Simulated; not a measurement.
# La4Si4, PBE: a self-consistent calculation at fixed positions

Program: an electronic-structure code (development build), plane waves with its own PAW datasets. The cell matches entry 2310388 of the Crystallography Open Database, at 0.972 times its volume per atom.

## Input

Lengths are in Å, energies in eV and positions fractional. Keys for the starting density, mixing and convergence are left out.

```yaml
crystal:
  lattice:
    - [8.302259, 0.0, 0.0]
    - [0.0, 3.952985, 0.0]
    - [0.0, 0.0, 5.964153]
  atoms:
    - { symbol: La, position: [0.1801, 0.25, 0.1136] }
    - { symbol: La, position: [0.3199, 0.75, 0.6136] }
    - { symbol: La, position: [0.6801, 0.25, 0.3864] }
    - { symbol: La, position: [0.8199, 0.75, 0.8864] }
    - { symbol: Si, position: [0.0303, 0.25, 0.6087] }
    - { symbol: Si, position: [0.4697, 0.75, 0.1087] }
    - { symbol: Si, position: [0.5303, 0.25, 0.8913] }
    - { symbol: Si, position: [0.9697, 0.75, 0.3913] }
kpoints:
  mp_grid: { grid: [2, 5, 3], shift: [0.5, 0.0, 0.5] }
magnetization:
  spin_polarized: false
scf:
  occupations: { method: gaussian, width: 0.1844 }
  lower_state_search: "off"
hamiltonian:
  pseudopotentials: { kind: paw }
  xc: pbe
basis:
  ecutwfc: 420
```

## Result

- Free energy: -27549.4291 eV per cell, -3443.6786 eV per atom (its zero depends on the PAW datasets)
- Energy extrapolated to zero smearing: -27549.3551 eV per cell
- Valence electrons: 60
- k-points at the start of the run: 6
- Spin: not polarised

Electrons near each atom are the smooth valence density's integral over a sphere (radii in Å: La 1.40, Si 1.40). The spheres may overlap, only waves up to 11 Å⁻¹ are summed, and the values aren't ionic charges.

| Atom | Electrons |
|---|---|
| La 1 | 8.28 |
| La 2 | 8.28 |
| La 3 | 8.28 |
| La 4 | 8.28 |
| Si 5 | 3.47 |
| Si 6 | 3.47 |
| Si 7 | 3.47 |
| Si 8 | 3.47 |

Long-wave Fourier components of the smooth valence density, as its integral over the cell times exp(-iG·r), in electrons:

| h k l | d, Å | Re | Im |
|---|---|---|---|
| 1 0 1 | 4.844 | 1.51 | 0.00 |
| 1 0 -1 | 4.844 | 1.51 | 0.00 |
| 2 0 0 | 4.151 | -8.07 | 0.00 |
| 2 0 1 | 3.407 | -8.44 | 0.00 |
| 2 0 -1 | 3.407 | 8.44 | 0.00 |
| 0 1 1 | 3.295 | -8.42 | 0.00 |
| 0 1 -1 | 3.295 | 8.42 | 0.00 |
| 1 1 1 | 3.063 | -10.6 | 0.00 |
| 1 1 -1 | 3.063 | -10.6 | 0.00 |
| 1 -1 1 | 3.063 | 10.6 | 0.00 |
| 1 -1 -1 | 3.063 | 10.6 | 0.00 |
| 0 0 2 | 2.982 | 2.85 | 0.00 |
| 2 1 0 | 2.863 | -12.7 | 0.00 |
| 2 -1 0 | 2.863 | 12.7 | 0.00 |

This state isn't known to be the ground state.
